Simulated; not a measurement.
# GaTa4Se8, PBE: a self-consistent calculation at fixed positions

Program: an electronic-structure code (development build), plane waves with its own PAW datasets. The cell matches entry 4100182 of the Crystallography Open Database, at 1.020 times its volume per atom.

## Input

Lengths are in Å, energies in eV and positions fractional. Keys for the starting density, mixing and convergence are left out.

```yaml
crystal:
  lattice:
    - [0.0, 5.214099, 5.214099]
    - [5.214099, 0.0, 5.214099]
    - [5.214099, 5.214099, 0.0]
  atoms:
    - { symbol: Ga, position: [0.0, 0.0, 0.0] }
    - { symbol: Ta, position: [0.60247, 0.60247, 0.60247] }
    - { symbol: Ta, position: [0.19259, 0.60247, 0.60247] }
    - { symbol: Ta, position: [0.60247, 0.60247, 0.19259] }
    - { symbol: Ta, position: [0.60247, 0.19259, 0.60247] }
    - { symbol: Se, position: [0.3643, 0.3643, 0.3643] }
    - { symbol: Se, position: [0.9071, 0.3643, 0.3643] }
    - { symbol: Se, position: [0.3643, 0.3643, 0.9071] }
    - { symbol: Se, position: [0.3643, 0.9071, 0.3643] }
    - { symbol: Se, position: [0.8646, 0.8646, 0.8646] }
    - { symbol: Se, position: [0.4062, 0.8646, 0.8646] }
    - { symbol: Se, position: [0.8646, 0.8646, 0.4062] }
    - { symbol: Se, position: [0.8646, 0.4062, 0.8646] }
kpoints:
  mp_grid: { grid: [3, 3, 3], shift: [0.0, 0.0, 0.0] }
magnetization:
  spin_polarized: false
scf:
  occupations: { method: fermi_dirac }
  lower_state_search: "off"
hamiltonian:
  pseudopotentials: { kind: paw }
  xc: pbe
basis:
  ecutwfc: 420
```

## Result

- Free energy: -87274.5005 eV per cell, -6713.4231 eV per atom (its zero depends on the PAW datasets)
- Energy extrapolated to zero smearing: -87274.4055 eV per cell
- Valence electrons: 193
- k-points at the start of the run: 4
- Spin: not polarised

Electrons near each atom are the smooth valence density's integral over a sphere (radii in Å: Ga 1.40, Ta 1.40, Se 1.40). The spheres may overlap, only waves up to 11 Å⁻¹ are summed, and the values aren't ionic charges.

| Atom | Electrons |
|---|---|
| Ga 1 | 12.12 |
| Ta 2 | 11.26 |
| Ta 3 | 11.26 |
| Ta 4 | 11.26 |
| Ta 5 | 11.26 |
| Se 6 | 15.25 |
| Se 7 | 15.25 |
| Se 8 | 15.25 |
| Se 9 | 15.25 |
| Se 10 | 15.14 |
| Se 11 | 15.14 |
| Se 12 | 15.14 |
| Se 13 | 15.14 |

Long-wave Fourier components of the smooth valence density, as its integral over the cell times exp(-iG·r), in electrons:

| h k l | d, Å | Re | Im |
|---|---|---|---|
| 0 0 1 | 6.021 | -10.3 | 9.08 |
| 0 1 0 | 6.021 | -10.3 | 9.08 |
| 1 0 0 | 6.021 | -10.3 | 9.08 |
| 1 1 1 | 6.021 | -10.3 | -9.08 |
| 0 1 1 | 5.214 | 7.92 | 0.00 |
| 1 0 1 | 5.214 | 7.92 | 0.00 |
| 1 1 0 | 5.214 | 7.92 | 0.00 |
| 0 1 -1 | 3.687 | 14.1 | 0.00 |
| 1 0 -1 | 3.687 | 14.1 | 0.00 |
| 1 1 2 | 3.687 | 14.1 | 0.00 |
| 1 2 1 | 3.687 | 14.1 | 0.00 |
| 1 -1 0 | 3.687 | 14.1 | 0.00 |
| 2 1 1 | 3.687 | 14.1 | 0.00 |
| 0 1 2 | 3.144 | 15.4 | 9.36 |

This state isn't known to be the ground state.
